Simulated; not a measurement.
# CrSe2, PBE0: a self-consistent calculation at fixed positions

Program: an electronic-structure code (development build), plane waves with its own PAW datasets. The cell is a crystal's, with a point defect. It was generated, and needn't be a real material.

## Input

Lengths are in Å, energies in eV and positions fractional. Keys for the starting density, mixing and convergence are left out.

```yaml
crystal:
  lattice:
    - [1.88856, 3.210505, 0.003062]
    - [-1.885103, 3.208508, 0.001891]
    - [0.000941, -2.134561, 6.746149]
  atoms:
    - { symbol: Cr, position: [0.020377, 0.985783, 0.000954], spin: 3.0 }
    - { symbol: Se, position: [0.262786, 0.253176, 0.794427] }
    - { symbol: Se, position: [0.751767, 0.76718, 0.220579] }
kpoints:
  mp_grid: { grid: [3, 3, 2], shift: [0, 0, 0] }
magnetization:
  spin_polarized: true
scf:
  occupations: { method: cold, width: 0.0115 }
hamiltonian:
  pseudopotentials: { kind: paw }
  xc: pbe0
basis:
  ecutwfc: 420
```

## Result

The hybrid ran on the mesh above. Its free energy and density were then corrected to a 6×6×3 mesh, by adding the change that a PBE run showed between the two meshes.

- Free energy: -14319.1593 eV per cell, -4773.0531 eV per atom (its zero depends on the PAW datasets)
- Valence electrons: 46
- k-points at the start of the run: 10
- Spin: collinear
- Total spin moment of the cell: about 2.2 μB

Electrons near each atom are the smooth valence density's integral over a sphere (radii in Å: Cr 1.40, Se 1.40). The spheres may overlap, only waves up to 11 Å⁻¹ are summed, and the values aren't ionic charges. The spin moments are the program's own, from other spheres that don't overlap.

| Atom | Electrons | Spin moment, μB |
|---|---|---|
| Cr 1 | 13.14 | 3.07 |
| Se 2 | 14.94 | -0.26 |
| Se 3 | 14.89 | -0.31 |

Long-wave Fourier components of the smooth valence density, as its integral over the cell times exp(-iG·r), in electrons:

| h k l | d, Å | Re | Im |
|---|---|---|---|
| 0 0 1 | 6.748 | 19.4 | -0.38 |
| 0 0 2 | 3.374 | -10.6 | 1.84 |
| 1 0 0 | 3.214 | 8.85 | -1.23 |
| 0 1 0 | 3.211 | 10.7 | 0.82 |
| 1 1 -1 | 3.169 | 4.26 | 0.04 |
| 1 0 -1 | 3.097 | -12.3 | -1.21 |
| 0 1 -1 | 3.096 | -11.9 | 1.28 |
| 1 1 0 | 3.061 | -12.4 | 2.05 |
| 1 0 1 | 2.739 | 28.2 | -2.99 |
| 0 1 1 | 2.736 | 28.7 | -1.49 |
| 1 1 -2 | 2.708 | 26.5 | -0.49 |
| 1 0 -2 | 2.535 | 0.15 | -1.35 |
| 0 1 -2 | 2.535 | -1.19 | 0.57 |
| 1 1 1 | 2.517 | 3.99 | 0.30 |

This state isn't known to be the ground state.
